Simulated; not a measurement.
# HgAg2I4, PBE: a self-consistent calculation at fixed positions

Program: an electronic-structure code (development build), plane waves with its own PAW datasets. The cell matches entry 1010459 of the Crystallography Open Database, at 1.036 times its volume per atom.

## Input

Lengths are in Å, energies in eV and positions fractional. Keys for the starting density, mixing and convergence are left out.

```yaml
crystal:
  lattice:
    - [6.414448, 0.0, 0.0]
    - [0.0, 6.414448, 0.0]
    - [0.0, 0.0, 6.414448]
  atoms:
    - { symbol: Hg, position: [0.0, 0.0, 0.0] }
    - { symbol: Ag, position: [0.0, 0.5, 0.5] }
    - { symbol: Ag, position: [0.5, 0.0, 0.5] }
    - { symbol: I, position: [0.27, 0.27, 0.225] }
    - { symbol: I, position: [0.27, 0.73, 0.775] }
    - { symbol: I, position: [0.73, 0.73, 0.225] }
    - { symbol: I, position: [0.73, 0.27, 0.775] }
kpoints:
  mp_grid: { grid: [3, 3, 3], shift: [0.0, 0.0, 0.0] }
magnetization:
  spin_polarized: false
scf:
  occupations: { method: fermi_dirac }
  lower_state_search: "off"
hamiltonian:
  pseudopotentials: { kind: paw }
  xc: pbe
basis:
  ecutwfc: 420
```

## Result

- Free energy: -59048.1674 eV per cell, -8435.4525 eV per atom (its zero depends on the PAW datasets)
- Energy extrapolated to zero smearing: -59048.1669 eV per cell
- Valence electrons: 126
- k-points at the start of the run: 6
- Spin: not polarised

Electrons near each atom are the smooth valence density's integral over a sphere (radii in Å: Hg 1.40, Ag 1.40, I 1.40). The spheres may overlap, only waves up to 11 Å⁻¹ are summed, and the values aren't ionic charges.

| Atom | Electrons |
|---|---|
| Hg 1 | 18.53 |
| Ag 2 | 17.95 |
| Ag 3 | 17.95 |
| I 4 | 15.07 |
| I 5 | 15.07 |
| I 6 | 15.07 |
| I 7 | 15.07 |

Long-wave Fourier components of the smooth valence density, as the integral over the cell of the density times exp(-iG·r), in electrons:

| h k l | d, Å | Re | Im |
|---|---|---|---|
| 0 0 1 | 6.414 | -7.26 | 0.00 |
| 0 1 0 | 6.414 | 10.3 | 0.00 |
| 1 0 0 | 6.414 | 10.3 | 0.00 |
| 0 1 1 | 4.536 | 14.8 | 0.00 |
| 0 1 -1 | 4.536 | 14.8 | 0.00 |
| 1 0 1 | 4.536 | 14.8 | 0.00 |
| 1 0 -1 | 4.536 | 14.8 | 0.00 |
| 1 1 0 | 4.536 | -14.6 | 0.00 |
| 1 -1 0 | 4.536 | -14.6 | 0.00 |
| 1 1 1 | 3.703 | 43.3 | 46.0 |
| 1 1 -1 | 3.703 | 43.3 | -46.0 |
| 1 -1 1 | 3.703 | 43.3 | -46.0 |
| 1 -1 -1 | 3.703 | 43.3 | 46.0 |
| 0 0 2 | 3.207 | -0.93 | 0.00 |

This state isn't known to be the ground state.
